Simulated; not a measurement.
# Os2LuSi2, r2SCAN: a self-consistent calculation at fixed positions

Program: an electronic-structure code (development build), plane waves with its own PAW datasets. The cell matches entry 1538244 of the Crystallography Open Database, at 1.038 times its volume per atom.

## Input

Lengths are in Å, energies in eV and positions fractional. Keys for the starting density, mixing and convergence are left out.

```yaml
crystal:
  lattice:
    - [0.0, 4.171219, 0.0]
    - [4.171219, 0.0, 0.0]
    - [2.08561, 2.08561, -4.84656]
  atoms:
    - { symbol: Os, position: [0.75, 0.25, 0.5] }
    - { symbol: Os, position: [0.25, 0.75, 0.5] }
    - { symbol: Lu, position: [0.0, 0.0, 0.0] }
    - { symbol: Si, position: [0.375, 0.375, 0.25] }
    - { symbol: Si, position: [0.625, 0.625, 0.75] }
kpoints:
  mp_grid: { grid: [5, 5, 4], shift: [0.5, 0.5, 0.0] }
magnetization:
  spin_polarized: false
scf:
  occupations: { method: fermi_dirac, width: 0.0775 }
  lower_state_search: "off"
hamiltonian:
  pseudopotentials: { kind: paw }
  xc: r2scan
basis:
  ecutwfc: 500
```

## Result

- Free energy: -38820.7668 eV per cell, -7764.1534 eV per atom (its zero depends on the PAW datasets)
- Energy extrapolated to zero smearing: -38820.7388 eV per cell
- Valence electrons: 65
- k-points at the start of the run: 33
- Spin: not polarised

Electrons near each atom are the smooth valence density's integral over a sphere (radii in Å: Os 1.40, Lu 1.40, Si 1.40). The spheres may overlap, only waves up to 11 Å⁻¹ are summed, and the values aren't ionic charges.

| Atom | Electrons |
|---|---|
| Os 1 | 15.11 |
| Os 2 | 15.11 |
| Lu 3 | 22.77 |
| Si 4 | 4.06 |
| Si 5 | 4.06 |

Long-wave Fourier components of the smooth valence density, as its integral over the cell times exp(-iG·r), in electrons:

| h k l | d, Å | Re | Im |
|---|---|---|---|
| 0 0 1 | 4.847 | -4.52 | 0.00 |
| 0 1 0 | 3.832 | 16.8 | 0.00 |
| 1 0 0 | 3.832 | 16.8 | 0.00 |
| 0 1 1 | 3.832 | 16.8 | 0.00 |
| 1 0 1 | 3.832 | 16.8 | 0.00 |
| 1 1 1 | 2.950 | 1.09 | 0.00 |
| 1 -1 0 | 2.950 | 1.09 | 0.00 |
| 0 1 2 | 2.554 | 16.3 | 0.00 |
| 0 1 -1 | 2.554 | 16.3 | 0.00 |
| 1 0 2 | 2.554 | 16.3 | 0.00 |
| 1 0 -1 | 2.554 | 16.3 | 0.00 |
| 1 1 0 | 2.520 | 30.1 | 0.00 |
| 1 1 2 | 2.520 | 30.1 | 0.00 |
| 1 -1 1 | 2.520 | 30.1 | 0.00 |

This state isn't known to be the ground state.
